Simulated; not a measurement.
# MgGe4, r2SCAN: a self-consistent calculation at fixed positions

Program: an electronic-structure code (development build), plane waves with its own PAW datasets. The system is an isolated atom, molecule or cluster in a periodic box.

## Input

Lengths are in Å, energies in eV and positions fractional. Keys for the starting density, mixing and convergence are left out.

```yaml
crystal:
  lattice:
    - [12.475507, 0.0, 0.0]
    - [0.0, 12.811296, 0.0]
    - [0.0, 0.0, 12.601699]
  atoms:
    - { symbol: Mg, position: [0.45001337, 0.5046873, 0.465917983] }
    - { symbol: Ge, position: [0.412210846, 0.663492071, 0.342104871] }
    - { symbol: Ge, position: [0.345565332, 0.336507929, 0.406297825] }
    - { symbol: Ge, position: [0.654434668, 0.459779673, 0.468841491] }
    - { symbol: Ge, position: [0.396694833, 0.554658656, 0.657895129] }
kpoints:
  mp_grid: { grid: [1, 1, 1], shift: [0.0, 0.0, 0.0] }
magnetization:
  spin_polarized: false
scf:
  occupations: { method: fermi_dirac }
  lower_state_search: "off"
hamiltonian:
  pseudopotentials: { kind: paw }
  xc: r2scan
basis:
  ecutwfc: 500
```

## Result

- Free energy: -19125.2708 eV per cell, -3825.0542 eV per atom (its zero depends on the PAW datasets)
- Energy extrapolated to zero smearing: -19125.1248 eV per cell
- Valence electrons: 66
- k-points at the start of the run: 1
- Spin: not polarised

Electrons near each atom are the smooth valence density's integral over a sphere (radii in Å: Mg 1.40, Ge 1.40). The spheres may overlap, only waves up to 11 Å⁻¹ are summed, and the values aren't ionic charges.

| Atom | Electrons |
|---|---|
| Mg 1 | 9.14 |
| Ge 2 | 12.39 |
| Ge 3 | 12.38 |
| Ge 4 | 12.39 |
| Ge 5 | 12.39 |

Long-wave Fourier components of the smooth valence density, as its integral over the cell times exp(-iG·r), in electrons:

| h k l | d, Å | Re | Im |
|---|---|---|---|
| 0 1 0 | 12.811 | -49.8 | 1.47 |
| 0 0 1 | 12.602 | -49.1 | -12.3 |
| 1 0 0 | 12.476 | -47.0 | -18.3 |
| 0 1 1 | 8.984 | 37.0 | 7.37 |
| 0 1 -1 | 8.984 | 39.3 | 0.12 |
| 1 1 0 | 8.938 | 38.0 | 3.97 |
| 1 -1 0 | 8.938 | 33.8 | 14.3 |
| 1 0 1 | 8.866 | 30.6 | 17.5 |
| 1 0 -1 | 8.866 | 38.0 | 1.28 |
| 1 1 1 | 7.290 | -29.5 | -3.06 |
| 1 1 -1 | 7.290 | -24.0 | -2.76 |
| 1 -1 1 | 7.290 | -27.7 | -7.42 |
| 1 -1 -1 | 7.290 | -27.0 | 0.34 |
| 0 2 0 | 6.406 | 18.2 | -2.42 |

This state isn't known to be the ground state.
